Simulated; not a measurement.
# Np2O4, r2SCAN: a self-consistent calculation at fixed positions

Program: an electronic-structure code (development build), plane waves with its own PAW datasets. The cell is a known structure type with other elements put in, at an estimated volume. It was generated, and needn't be a real material.

## Input

Lengths are in Å, energies in eV and positions fractional. Keys for the starting density, mixing and convergence are left out.

```yaml
crystal:
  lattice:
    - [2.73176266, 2.73176266, 0.0]
    - [-2.73176266, 2.73176266, 0.0]
    - [0.0, 0.0, 5.46352531]
  atoms:
    - { symbol: Np, position: [0.0, 0.0, 0.0], spin: 3.0 }
    - { symbol: Np, position: [0.5, 0.5, 0.5], spin: 3.0 }
    - { symbol: O, position: [0.5, 0.0, 0.25] }
    - { symbol: O, position: [0.0, 0.5, 0.75] }
    - { symbol: O, position: [0.5, 0.0, 0.75] }
    - { symbol: O, position: [0.0, 0.5, 0.25] }
kpoints:
  mp_grid: { grid: [5, 5, 4], shift: [0.5, 0.5, 0.0] }
magnetization:
  spin_polarized: true
scf:
  occupations: { method: fermi_dirac }
hamiltonian:
  pseudopotentials: { kind: paw }
  xc: r2scan
basis:
  ecutwfc: 500
```

## Result

- Free energy: -31430.1717 eV per cell, -5238.3619 eV per atom (its zero depends on the PAW datasets)
- Energy extrapolated to zero smearing: -31430.1679 eV per cell
- Valence electrons: 54
- k-points at the start of the run: 51 (the crystal's symmetry wasn't imposed)
- Spin: collinear
- Total spin moment of the cell: about 6.0 μB

Electrons near each atom are the smooth valence density's integral over a sphere (radii in Å: Np 1.40, O 0.95). The spheres may overlap, only waves up to 11 Å⁻¹ are summed, and the values aren't ionic charges. The spin moments are the program's own, from other spheres that don't overlap.

| Atom | Electrons | Spin moment, μB |
|---|---|---|
| Np 1 | 12.03 | 2.70 |
| Np 2 | 12.03 | 2.70 |
| O 3 | 5.75 | -0.02 |
| O 4 | 5.75 | -0.02 |
| O 5 | 5.75 | -0.02 |
| O 6 | 5.75 | -0.02 |

Long-wave Fourier components of the smooth valence density, as the integral over the cell of the density times exp(-iG·r), in electrons:

| h k l | d, Å | Re | Im |
|---|---|---|---|
| 0 1 1 | 3.154 | 14.0 | 0.00 |
| 0 1 -1 | 3.154 | 14.0 | 0.00 |
| 1 0 1 | 3.154 | 14.0 | 0.00 |
| 1 0 -1 | 3.154 | 14.0 | 0.00 |
| 1 1 0 | 2.732 | -5.84 | 0.00 |
| 1 -1 0 | 2.732 | -5.84 | 0.00 |
| 0 0 2 | 2.732 | -5.84 | 0.00 |
| 0 2 0 | 1.932 | 16.8 | 0.00 |
| 2 0 0 | 1.932 | 16.8 | 0.00 |
| 1 1 2 | 1.932 | 16.8 | 0.00 |
| 1 1 -2 | 1.932 | 16.8 | 0.00 |
| 1 -1 2 | 1.932 | 16.8 | 0.00 |
| 1 -1 -2 | 1.932 | 16.8 | 0.00 |
| 1 2 1 | 1.647 | 2.82 | 0.00 |

This state isn't known to be the ground state. An open f shell has many self-consistent states, and a run often ends in a higher one.
